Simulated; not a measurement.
# Yb4Cd4Au4, r2SCAN: a self-consistent calculation at fixed positions

Program: an electronic-structure code (development build), plane waves with its own PAW datasets. The cell is strained, with displaced atoms. It was generated, and needn't be a real material.

## Input

Lengths are in Å, energies in eV and positions fractional. Keys for the starting density, mixing and convergence are left out.

```yaml
crystal:
  lattice:
    - [7.442514, -0.015168, 0.02066]
    - [-0.008975, 4.364927, -0.013006]
    - [0.024731, -0.026309, 8.856407]
  atoms:
    - { symbol: Yb, position: [0.038504, 0.255764, 0.677163] }
    - { symbol: Yb, position: [0.461416, 0.752901, 0.177112] }
    - { symbol: Yb, position: [0.538512, 0.2369, 0.819263] }
    - { symbol: Yb, position: [0.954835, 0.738158, 0.321913] }
    - { symbol: Cd, position: [0.135956, 0.24909, 0.064355] }
    - { symbol: Cd, position: [0.355104, 0.756418, 0.55295] }
    - { symbol: Cd, position: [0.639576, 0.239623, 0.441957] }
    - { symbol: Cd, position: [0.85589, 0.747098, 0.944716] }
    - { symbol: Au, position: [0.246885, 0.23747, 0.370439] }
    - { symbol: Au, position: [0.247759, 0.750657, 0.868476] }
    - { symbol: Au, position: [0.749314, 0.235941, 0.135163] }
    - { symbol: Au, position: [0.746019, 0.756156, 0.626708] }
kpoints:
  mp_grid: { grid: [3, 4, 2], shift: [0.5, 0.5, 0.5] }
magnetization:
  spin_polarized: false
scf:
  occupations: { method: fermi_dirac, width: 0.0358 }
  lower_state_search: standard
hamiltonian:
  pseudopotentials: { kind: paw }
  xc: r2scan
basis:
  ecutwfc: 500
```

## Result

- Free energy: -140958.4199 eV per cell, -11746.5350 eV per atom (its zero depends on the PAW datasets)
- Energy extrapolated to zero smearing: -140958.4071 eV per cell
- Valence electrons: 252
- k-points at the start of the run: 12
- Spin: not polarised

Electrons near each atom are the smooth valence density's integral over a sphere (radii in Å: Yb 1.40, Cd 1.40, Au 1.40). The spheres may overlap, only waves up to 11 Å⁻¹ are summed, and the values aren't ionic charges.

| Atom | Electrons |
|---|---|
| Yb 1 | 21.97 |
| Yb 2 | 21.97 |
| Yb 3 | 21.97 |
| Yb 4 | 21.98 |
| Cd 5 | 18.77 |
| Cd 6 | 18.78 |
| Cd 7 | 18.79 |
| Cd 8 | 18.77 |
| Au 9 | 17.92 |
| Au 10 | 17.90 |
| Au 11 | 17.93 |
| Au 12 | 17.91 |

Long-wave Fourier components of the smooth valence density, as its integral over the cell times exp(-iG·r), in electrons:

| h k l | d, Å | Re | Im |
|---|---|---|---|
| 0 0 1 | 8.856 | -1.57 | -1.91 |
| 1 0 0 | 7.442 | 0.23 | 1.11 |
| 1 0 1 | 5.713 | 7.19 | -0.35 |
| 1 0 -1 | 5.682 | 5.39 | 1.09 |
| 0 0 2 | 4.428 | -4.02 | -1.21 |
| 0 1 0 | 4.365 | 4.49 | 0.15 |
| 0 1 -1 | 3.924 | -3.87 | 0.61 |
| 0 1 1 | 3.906 | 3.28 | 0.86 |
| 1 0 2 | 3.815 | 9.77 | -1.11 |
| 1 0 -2 | 3.796 | -9.55 | 0.61 |
| 1 -1 0 | 3.772 | -4.41 | 1.54 |
| 1 1 0 | 3.758 | -5.39 | -0.20 |
| 2 0 0 | 3.721 | -3.33 | -0.91 |
| 1 -1 1 | 3.480 | 0.35 | -0.26 |

This state isn't known to be the ground state.
